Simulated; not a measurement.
# Cu6Sn2, PBE: a self-consistent calculation at fixed positions

Program: an electronic-structure code (development build), plane waves with its own PAW datasets. The cell is strained, with displaced atoms. It was generated, and needn't be a real material.

## Input

Lengths are in Å, energies in eV and positions fractional. Keys for the starting density, mixing and convergence are left out.

```yaml
crystal:
  lattice:
    - [5.475602, 0.012881, -0.013114]
    - [0.010136, 4.319494, 0.017426]
    - [-0.011322, 0.01912, 4.704119]
  atoms:
    - { symbol: Cu, position: [0.983299, 0.527363, 0.678863] }
    - { symbol: Cu, position: [0.51858, 0.006447, 0.378674] }
    - { symbol: Sn, position: [0.97878, 0.990318, 0.348182] }
    - { symbol: Sn, position: [0.50888, 0.489661, 0.645748] }
    - { symbol: Cu, position: [0.231795, 0.025071, 0.821935] }
    - { symbol: Cu, position: [0.754857, 0.013531, 0.83626] }
    - { symbol: Cu, position: [0.760974, 0.453573, 0.150419] }
    - { symbol: Cu, position: [0.239608, 0.473776, 0.183529] }
kpoints:
  mp_grid: { grid: [4, 4, 4], shift: [0.0, 0.5, 0.5] }
magnetization:
  spin_polarized: false
scf:
  occupations: { method: fermi_dirac }
  lower_state_search: "off"
hamiltonian:
  pseudopotentials: { kind: paw }
  xc: pbe
basis:
  ecutwfc: 420
```

## Result

- Free energy: -51798.2792 eV per cell, -6474.7849 eV per atom (its zero depends on the PAW datasets)
- Energy extrapolated to zero smearing: -51798.2301 eV per cell
- Valence electrons: 142
- k-points at the start of the run: 32
- Spin: not polarised

Electrons near each atom are the smooth valence density's integral over a sphere (radii in Å: Cu 1.40, Sn 1.40). The spheres may overlap, only waves up to 11 Å⁻¹ are summed, and the values aren't ionic charges.

| Atom | Electrons |
|---|---|
| Cu 1 | 18.84 |
| Cu 2 | 18.84 |
| Sn 3 | 12.61 |
| Sn 4 | 12.55 |
| Cu 5 | 18.66 |
| Cu 6 | 18.83 |
| Cu 7 | 18.77 |
| Cu 8 | 18.59 |

Long-wave Fourier components of the smooth valence density, as its integral over the cell times exp(-iG·r), in electrons:

| h k l | d, Å | Re | Im |
|---|---|---|---|
| 1 0 0 | 5.476 | 4.78 | 6.13 |
| 0 0 1 | 4.704 | 0.38 | 3.86 |
| 0 1 0 | 4.319 | 0.90 | -9.37 |
| 1 0 -1 | 3.577 | 7.57 | -8.98 |
| 1 0 1 | 3.560 | 6.25 | 11.0 |
| 1 1 0 | 3.399 | -11.6 | 5.16 |
| 1 -1 0 | 3.383 | -12.8 | -2.00 |
| 0 1 1 | 3.195 | -8.85 | 7.95 |
| 0 1 -1 | 3.169 | -0.02 | -19.6 |
| 1 1 1 | 2.760 | 12.1 | -6.17 |
| 1 -1 -1 | 2.759 | -1.76 | -2.34 |
| 1 1 -1 | 2.751 | 4.36 | -2.44 |
| 2 0 0 | 2.738 | -13.2 | -1.39 |
| 1 -1 1 | 2.735 | 13.5 | 3.19 |

This state isn't known to be the ground state.
